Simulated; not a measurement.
# Ga2Ir4Cd, PBE with spin-orbit coupling: a self-consistent calculation at fixed positions

Program: an electronic-structure code (development build), plane waves with its own PAW datasets. The cell is a known structure type with other elements put in, at an estimated volume. It was generated, and needn't be a real material.

## Input

Lengths are in Å, energies in eV and positions fractional. Keys for the starting density, mixing and convergence are left out.

```yaml
crystal:
  lattice:
    - [0.0, 4.790858, 0.0]
    - [4.790858, 0.0, 0.0]
    - [2.395429, 2.395429, -4.634247]
  atoms:
    - { symbol: Ga, position: [0.75, 0.25, 0.5] }
    - { symbol: Ir, position: [0.3738, 0.4384, 0.7104], spin: 1, spin_axis: [0.41729, 0.41729, -0.8073] }
    - { symbol: Ir, position: [0.5616, 0.0842, 0.2896], spin: 1, spin_axis: [0.41729, 0.41729, -0.8073] }
    - { symbol: Ir, position: [0.9158, 0.8512, 0.7104], spin: 1, spin_axis: [0.41729, 0.41729, -0.8073] }
    - { symbol: Ir, position: [0.1488, 0.6262, 0.2896], spin: 1, spin_axis: [0.41729, 0.41729, -0.8073] }
    - { symbol: Ga, position: [0.5, 0.5, 0.0] }
    - { symbol: Cd, position: [0.0, 0.0, 0.0] }
kpoints:
  mp_grid: { grid: [4, 4, 4], shift: [0.0, 0.0, 0.0] }
magnetization:
  noncollinear: true
  spin_orbit: true
scf:
  occupations: { method: gaussian, width: 0.0265 }
hamiltonian:
  pseudopotentials: { kind: paw_fr }
  xc: pbe
basis:
  ecutwfc: 420
```

## Result

- Free energy: -63675.7365 eV per cell, -9096.5338 eV per atom (its zero depends on the PAW datasets)
- Energy extrapolated to zero smearing: -63675.7354 eV per cell
- Valence electrons: 114
- k-points at the start of the run: 64
- Spin: spinor wavefunctions, with every site's spin moment under 0.01 μB

Electrons near each atom are the smooth valence density's integral over a sphere (radii in Å: Ga 1.40, Ir 1.40, Cd 1.40). The spheres may overlap, only waves up to 11 Å⁻¹ are summed, and the values aren't ionic charges.

| Atom | Electrons |
|---|---|
| Ga 1 | 14.04 |
| Ir 2 | 16.57 |
| Ir 3 | 16.57 |
| Ir 4 | 16.57 |
| Ir 5 | 16.57 |
| Ga 6 | 14.35 |
| Cd 7 | 20.18 |

Long-wave Fourier components of the smooth valence density, as its integral over the cell times exp(-iG·r), in electrons:

| h k l | d, Å | Re | Im |
|---|---|---|---|
| 0 0 1 | 4.634 | 3.41 | 0.00 |
| 0 1 0 | 4.256 | 3.23 | -2.52 |
| 0 1 1 | 4.256 | 3.23 | 2.52 |
| 1 0 0 | 4.256 | 3.23 | 2.52 |
| 1 0 1 | 4.256 | 3.23 | -2.52 |
| 1 1 1 | 3.388 | 12.9 | 0.00 |
| 1 -1 0 | 3.388 | 12.9 | 0.00 |
| 1 1 0 | 2.735 | 30.1 | 33.5 |
| 1 1 2 | 2.735 | 30.1 | -33.5 |
| 1 -1 1 | 2.735 | 30.1 | 33.5 |
| 1 -1 -1 | 2.735 | 30.1 | -33.5 |
| 0 1 2 | 2.596 | 5.82 | -11.1 |
| 0 1 -1 | 2.596 | 5.82 | 11.1 |
| 1 0 2 | 2.596 | 5.82 | 11.1 |

This state isn't known to be the ground state.
